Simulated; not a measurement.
# Sb4Se7Tl4As, PBE: a self-consistent calculation at fixed positions

Program: an electronic-structure code (development build), plane waves with its own PAW datasets. The cell is a crystal's, with a point defect. It was generated, and needn't be a real material.

## Input

Lengths are in Å, energies in eV and positions fractional. Keys for the starting density, mixing and convergence are left out.

```yaml
crystal:
  lattice:
    - [8.838135, -0.004537, -0.186409]
    - [-0.002034, 3.996335, -0.000335]
    - [4.0208, -0.003158, 11.601347]
  atoms:
    - { symbol: Sb, position: [0.580735, 0.268035, 0.604419] }
    - { symbol: Sb, position: [0.409644, 0.737714, 0.391822] }
    - { symbol: Sb, position: [0.200191, 0.227391, 0.89079] }
    - { symbol: Sb, position: [0.827752, 0.734932, 0.101893] }
    - { symbol: Se, position: [0.61437, 0.28063, 0.126111] }
    - { symbol: Se, position: [0.394712, 0.786755, 0.862411] }
    - { symbol: Tl, position: [0.065245, 0.230957, 0.64177] }
    - { symbol: Tl, position: [0.947286, 0.725452, 0.357399] }
    - { symbol: Se, position: [0.640022, 0.295409, 0.404303] }
    - { symbol: Se, position: [0.343879, 0.788759, 0.592154] }
    - { symbol: Tl, position: [0.665322, 0.306315, 0.87473] }
    - { symbol: Tl, position: [0.336276, 0.770244, 0.116816] }
    - { symbol: Se, position: [0.2443, 0.285814, 0.386529] }
    - { symbol: Se, position: [0.822794, 0.759791, 0.590652] }
    - { symbol: As, position: [0.05224, 0.200348, 0.114896] }
    - { symbol: Se, position: [0.956776, 0.718012, 0.912521] }
kpoints:
  mp_grid: { grid: [2, 5, 2], shift: [0.5, 0.0, 0.0] }
magnetization:
  spin_polarized: false
scf:
  occupations: { method: fermi_dirac }
  lower_state_search: "off"
hamiltonian:
  pseudopotentials: { kind: paw }
  xc: pbe
basis:
  ecutwfc: 420
```

## Result

- Free energy: -114853.8342 eV per cell, -7178.3646 eV per atom (its zero depends on the PAW datasets)
- Energy extrapolated to zero smearing: -114853.7571 eV per cell
- Valence electrons: 239
- k-points at the start of the run: 10
- Spin: not polarised

Electrons near each atom are the smooth valence density's integral over a sphere (radii in Å: Sb 1.40, Se 1.40, Tl 1.40, As 1.40). The spheres may overlap, only waves up to 11 Å⁻¹ are summed, and the values aren't ionic charges.

| Atom | Electrons |
|---|---|
| Sb 1 | 13.05 |
| Sb 2 | 13.36 |
| Sb 3 | 13.13 |
| Sb 4 | 13.28 |
| Se 5 | 15.01 |
| Se 6 | 15.13 |
| Tl 7 | 11.23 |
| Tl 8 | 11.22 |
| Se 9 | 15.20 |
| Se 10 | 15.18 |
| Tl 11 | 11.21 |
| Tl 12 | 11.22 |
| Se 13 | 15.25 |
| Se 14 | 14.98 |
| As 15 | 13.97 |
| Se 16 | 15.27 |

Long-wave Fourier components of the smooth valence density, as its integral over the cell times exp(-iG·r), in electrons:

| h k l | d, Å | Re | Im |
|---|---|---|---|
| 0 0 1 | 11.684 | -3.02 | -2.15 |
| 1 0 0 | 8.412 | -9.17 | -4.72 |
| 1 0 1 | 8.111 | 24.8 | 2.43 |
| 1 0 -1 | 6.007 | 14.7 | 1.76 |
| 0 0 2 | 5.842 | 32.9 | 1.13 |
| 1 0 2 | 5.687 | 22.6 | -3.24 |
| 2 0 1 | 4.413 | 3.02 | -4.13 |
| 1 0 -2 | 4.228 | -23.0 | 12.2 |
| 2 0 0 | 4.206 | -2.53 | 10.0 |
| 2 0 2 | 4.055 | -11.6 | 2.07 |
| 1 0 3 | 4.039 | 16.5 | 5.86 |
| 0 1 0 | 3.996 | -4.81 | 2.08 |
| 0 0 3 | 3.894 | -9.25 | 1.66 |
| 0 1 -1 | 3.781 | 12.6 | -5.28 |

This state isn't known to be the ground state.
